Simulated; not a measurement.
# TlHo, PBE: a self-consistent calculation at fixed positions

Program: an electronic-structure code (development build), plane waves with its own PAW datasets. The cell is a known structure type with other elements put in, then strained and with its atoms displaced. It was generated, and needn't be a real material.

## Input

Lengths are in Å, energies in eV and positions fractional. Keys for the starting density, mixing and convergence are left out.

```yaml
crystal:
  lattice:
    - [3.986294, 0.046192, -0.082741]
    - [0.046192, 3.844715, -0.020263]
    - [-0.082741, -0.020263, 3.880316]
  atoms:
    - { symbol: Tl, position: [0.981163, 0.997796, 0.044384] }
    - { symbol: Ho, position: [0.50545, 0.516105, 0.468903] }
kpoints:
  mp_grid: { grid: [5, 5, 5], shift: [0.0, 0.5, 0.5] }
magnetization:
  spin_polarized: false
scf:
  occupations: { method: fermi_dirac }
  lower_state_search: "off"
hamiltonian:
  pseudopotentials: { kind: paw }
  xc: pbe
basis:
  ecutwfc: 420
```

## Result

- Free energy: -22762.0119 eV per cell, -11381.0059 eV per atom (its zero depends on the PAW datasets)
- Energy extrapolated to zero smearing: -22761.6607 eV per cell
- Valence electrons: 34
- k-points at the start of the run: 63
- Spin: not polarised

Electrons near each atom are the smooth valence density's integral over a sphere (radii in Å: Tl 1.40, Ho 1.40). The spheres may overlap, only waves up to 11 Å⁻¹ are summed, and the values aren't ionic charges.

| Atom | Electrons |
|---|---|
| Tl 1 | 11.37 |
| Ho 2 | 18.90 |

Long-wave Fourier components of the smooth valence density, as its integral over the cell times exp(-iG·r), in electrons:

| h k l | d, Å | Re | Im |
|---|---|---|---|
| 1 0 0 | 3.983 | -7.04 | 1.60 |
| 0 0 1 | 3.878 | -7.00 | -5.48 |
| 0 1 0 | 3.844 | -6.87 | 1.70 |
| 1 0 -1 | 2.838 | 18.7 | -0.48 |
| 1 1 0 | 2.799 | 19.1 | -0.92 |
| 0 1 -1 | 2.743 | 18.1 | -1.95 |
| 1 -1 0 | 2.734 | 18.8 | 1.49 |
| 1 0 1 | 2.722 | 18.6 | 1.06 |
| 0 1 1 | 2.717 | 18.5 | -0.41 |
| 1 1 -1 | 2.310 | -6.12 | 5.55 |
| 1 -1 -1 | 2.258 | -6.50 | 3.13 |
| 1 1 1 | 2.231 | -6.25 | -1.32 |
| 1 -1 1 | 2.212 | -5.89 | -3.55 |
| 2 0 0 | 1.991 | 13.0 | 0.23 |

This state isn't known to be the ground state.
